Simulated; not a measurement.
# OsMgBa2O6, PBEsol +U with spin-orbit coupling: a self-consistent calculation at fixed positions

Program: an electronic-structure code (development build), plane waves with its own PAW datasets. The cell is a known structure type with other elements put in, at an estimated volume. It was generated, and needn't be a real material.

## Input

Lengths are in Å, energies in eV and positions fractional. Keys for the starting density, mixing and convergence are left out.

```yaml
crystal:
  lattice:
    - [0.0, 4.00865519, 4.00865519]
    - [4.00865519, 0.0, 4.00865519]
    - [4.00865519, 4.00865519, 0.0]
  atoms:
    - { symbol: Os, position: [0.0, 0.0, 0.0] }
    - { symbol: Mg, position: [0.5, 0.5, 0.5] }
    - { symbol: Ba, position: [0.25, 0.25, 0.25] }
    - { symbol: Ba, position: [0.75, 0.75, 0.75] }
    - { symbol: O, position: [0.761933229, 0.238066771, 0.238066771] }
    - { symbol: O, position: [0.238066771, 0.761933229, 0.761933229] }
    - { symbol: O, position: [0.238066771, 0.761933229, 0.238066771] }
    - { symbol: O, position: [0.761933229, 0.238066771, 0.761933229] }
    - { symbol: O, position: [0.238066771, 0.238066771, 0.761933229] }
    - { symbol: O, position: [0.761933229, 0.761933229, 0.238066771] }
kpoints:
  mp_grid: { grid: [4, 4, 4], shift: [0.0, 0.0, 0.0] }
magnetization:
  noncollinear: true
  spin_orbit: true
scf:
  occupations: { method: fermi_dirac }
hamiltonian:
  pseudopotentials: { kind: paw_fr }
  xc: pbesol
  hubbard:
    projectors: all-electron-ortho-atomic
    sites: [{ species: Os, l: d, u_eff: 1.12 }]
basis:
  ecutwfc: 420
```

## Result

- Free energy: -28298.1848 eV per cell, -2829.8185 eV per atom (its zero depends on the PAW datasets)
- Energy extrapolated to zero smearing: -28298.0994 eV per cell
- Valence electrons: 82
- k-points at the start of the run: 8
- Spin: spinor wavefunctions, with every site's spin moment under 0.01 μB

Electrons near each atom are the smooth valence density's integral over a sphere (radii in Å: Os 1.40, Mg 1.40, Ba 1.40, O 0.95). The spheres may overlap, only waves up to 11 Å⁻¹ are summed, and the values aren't ionic charges.

| Atom | Electrons |
|---|---|
| Os 1 | 16.01 |
| Mg 2 | 9.57 |
| Ba 3 | 7.42 |
| Ba 4 | 7.42 |
| O 5 | 5.72 |
| O 6 | 5.72 |
| O 7 | 5.72 |
| O 8 | 5.72 |
| O 9 | 5.72 |
| O 10 | 5.72 |

Eigenvalues of the Hubbard occupation matrices (spin and orbital together):

- Os 1 5d: 0.46 0.46 0.46 0.46 0.48 0.48 0.75 0.75 0.75 0.75

Long-wave Fourier components of the smooth valence density, as its integral over the cell times exp(-iG·r), in electrons:

| h k l | d, Å | Re | Im |
|---|---|---|---|
| 0 0 1 | 4.629 | 6.17 | 0.00 |
| 0 1 0 | 4.629 | 6.17 | 0.00 |
| 1 0 0 | 4.629 | 6.17 | 0.00 |
| 1 1 1 | 4.629 | 6.17 | 0.00 |
| 0 1 1 | 4.009 | 18.9 | 0.00 |
| 1 0 1 | 4.009 | 18.9 | 0.00 |
| 1 1 0 | 4.009 | 18.9 | 0.00 |
| 0 1 -1 | 2.834 | 12.9 | 0.00 |
| 1 0 -1 | 2.834 | 12.9 | 0.00 |
| 1 1 2 | 2.834 | 12.9 | 0.00 |
| 1 -1 0 | 2.834 | 12.9 | 0.00 |
| 1 2 1 | 2.834 | 12.9 | 0.00 |
| 2 1 1 | 2.834 | 12.9 | 0.00 |
| 0 1 2 | 2.417 | -0.09 | 0.00 |

A later search on this cell and these settings reached a state 2.9 meV per atom lower, so the state above isn't the ground state.
